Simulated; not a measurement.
# Zn2P2S6, PBE: a self-consistent calculation at fixed positions

Program: an electronic-structure code (development build), plane waves with its own PAW datasets. The cell is a known structure type with other elements put in, then strained and with its atoms displaced. It was generated, and needn't be a real material.

## Input

Lengths are in Å, energies in eV and positions fractional. Keys for the starting density, mixing and convergence are left out.

```yaml
crystal:
  lattice:
    - [2.996121, 5.361736, -0.107131]
    - [-3.091301, 5.416687, -0.055621]
    - [-3.113341, 1.725795, 6.18359]
  atoms:
    - { symbol: Zn, position: [0.341456, 0.333241, 0.996686] }
    - { symbol: Zn, position: [0.673281, 0.666341, 0.010423] }
    - { symbol: P, position: [0.057752, 0.878492, 0.16462] }
    - { symbol: P, position: [0.942362, 0.116935, 0.834846] }
    - { symbol: S, position: [0.772682, 0.125019, 0.270403] }
    - { symbol: S, position: [0.096493, 0.504429, 0.266564] }
    - { symbol: S, position: [0.396164, 0.849019, 0.263589] }
    - { symbol: S, position: [0.232009, 0.864766, 0.743685] }
    - { symbol: S, position: [0.901873, 0.494056, 0.742427] }
    - { symbol: S, position: [0.611266, 0.149964, 0.747912] }
kpoints:
  mp_grid: { grid: [4, 4, 3], shift: [0.5, 0.5, 0.0] }
magnetization:
  spin_polarized: false
scf:
  occupations: { method: fermi_dirac }
  lower_state_search: "off"
hamiltonian:
  pseudopotentials: { kind: paw }
  xc: pbe
basis:
  ecutwfc: 420
```

## Result

- Free energy: -13565.0835 eV per cell, -1356.5083 eV per atom (its zero depends on the PAW datasets)
- Energy extrapolated to zero smearing: -13565.0834 eV per cell
- Valence electrons: 70
- k-points at the start of the run: 24
- Spin: not polarised

Electrons near each atom are the smooth valence density's integral over a sphere (radii in Å: Zn 1.40, P 1.39, S 1.32). The spheres may overlap, only waves up to 11 Å⁻¹ are summed, and the values aren't ionic charges.

| Atom | Electrons |
|---|---|
| Zn 1 | 10.96 |
| Zn 2 | 10.96 |
| P 3 | 5.66 |
| P 4 | 5.82 |
| S 5 | 5.38 |
| S 6 | 5.44 |
| S 7 | 5.37 |
| S 8 | 5.43 |
| S 9 | 5.40 |
| S 10 | 5.47 |

Long-wave Fourier components of the smooth valence density, as its integral over the cell times exp(-iG·r), in electrons:

| h k l | d, Å | Re | Im |
|---|---|---|---|
| 0 0 1 | 6.182 | 23.3 | -0.42 |
| 1 1 0 | 5.217 | -3.33 | 0.59 |
| 0 1 1 | 5.132 | -2.10 | 0.12 |
| 1 0 0 | 5.019 | -2.65 | 0.66 |
| 1 0 -1 | 4.635 | -4.49 | 0.20 |
| 0 1 0 | 4.628 | -3.16 | 0.22 |
| 1 1 1 | 4.596 | -4.23 | 1.05 |
| 1 1 -1 | 3.570 | -8.88 | -0.11 |
| 0 1 2 | 3.501 | -8.07 | 0.54 |
| 1 0 1 | 3.426 | -9.05 | 0.54 |
| 1 2 1 | 3.118 | 12.0 | -0.78 |
| 0 0 2 | 3.091 | -0.72 | 0.39 |
| 1 0 -2 | 3.075 | -11.0 | -0.10 |
| 2 1 0 | 3.068 | 12.5 | -1.36 |

This state isn't known to be the ground state.
